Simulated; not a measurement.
# Mo6Si2, a composed functional: a self-consistent calculation at fixed positions

Program: an electronic-structure code (development build), plane waves with its own PAW datasets. The cell is strained, with displaced atoms. It was generated, and needn't be a real material.

## Input

Lengths are in Å, energies in eV and positions fractional. Keys for the starting density, mixing and convergence are left out.

```yaml
crystal:
  lattice:
    - [4.906837, 0.005754, 0.005399]
    - [0.005754, 4.905368, -0.022148]
    - [0.005399, -0.022148, 4.917869]
  atoms:
    - { symbol: Mo, position: [0.232547, 0.048391, 0.509831] }
    - { symbol: Mo, position: [0.530237, 0.759035, 0.997941] }
    - { symbol: Mo, position: [0.736061, 0.97594, 0.417179] }
    - { symbol: Mo, position: [0.482273, 0.248373, 0.974282] }
    - { symbol: Mo, position: [0.021163, 0.534805, 0.747565] }
    - { symbol: Mo, position: [0.927585, 0.452547, 0.217632] }
    - { symbol: Si, position: [0.02514, 0.013182, 0.059485] }
    - { symbol: Si, position: [0.455352, 0.535071, 0.464244] }
kpoints:
  mp_grid: { grid: [4, 4, 4], shift: [0.5, 0.0, 0.5] }
magnetization:
  spin_polarized: false
scf:
  occupations: { method: fermi_dirac }
  lower_state_search: "off"
hamiltonian:
  pseudopotentials: { kind: paw }
  xc:
    exchange: { pbe: { weight: 1.0, kappa: 0.737, mu: 0.104 } }
    correlation: pbesol
basis:
  ecutwfc: 420
```

## Result

- Free energy: -30533.3033 eV per cell, -3816.6629 eV per atom (its zero depends on the PAW datasets)
- Energy extrapolated to zero smearing: -30533.2166 eV per cell
- Valence electrons: 92
- k-points at the start of the run: 32
- Spin: not polarised

Electrons near each atom are the smooth valence density's integral over a sphere (radii in Å: Mo 1.40, Si 1.40). The spheres may overlap, only waves up to 11 Å⁻¹ are summed, and the values aren't ionic charges.

| Atom | Electrons |
|---|---|
| Mo 1 | 13.02 |
| Mo 2 | 13.12 |
| Mo 3 | 13.23 |
| Mo 4 | 13.05 |
| Mo 5 | 12.92 |
| Mo 6 | 13.22 |
| Si 7 | 4.18 |
| Si 8 | 3.75 |

Long-wave Fourier components of the smooth valence density, as its integral over the cell times exp(-iG·r), in electrons:

| h k l | d, Å | Re | Im |
|---|---|---|---|
| 0 0 1 | 4.918 | 3.31 | -4.20 |
| 1 0 0 | 4.907 | -0.60 | 3.20 |
| 0 1 0 | 4.905 | 0.94 | -2.18 |
| 0 1 -1 | 3.489 | -11.9 | 5.07 |
| 1 0 1 | 3.477 | -3.39 | 2.53 |
| 1 1 0 | 3.473 | -18.9 | -3.22 |
| 1 0 -1 | 3.470 | -23.4 | 3.21 |
| 1 -1 0 | 3.465 | -8.46 | -0.76 |
| 0 1 1 | 3.457 | -16.5 | -3.90 |
| 1 1 -1 | 2.843 | 3.82 | 1.33 |
| 1 -1 1 | 2.843 | 1.79 | -0.99 |
| 1 1 1 | 2.830 | -5.41 | -1.86 |
| 1 -1 -1 | 2.822 | -7.62 | 0.35 |
| 0 0 2 | 2.459 | 10.0 | 3.79 |

This state isn't known to be the ground state.
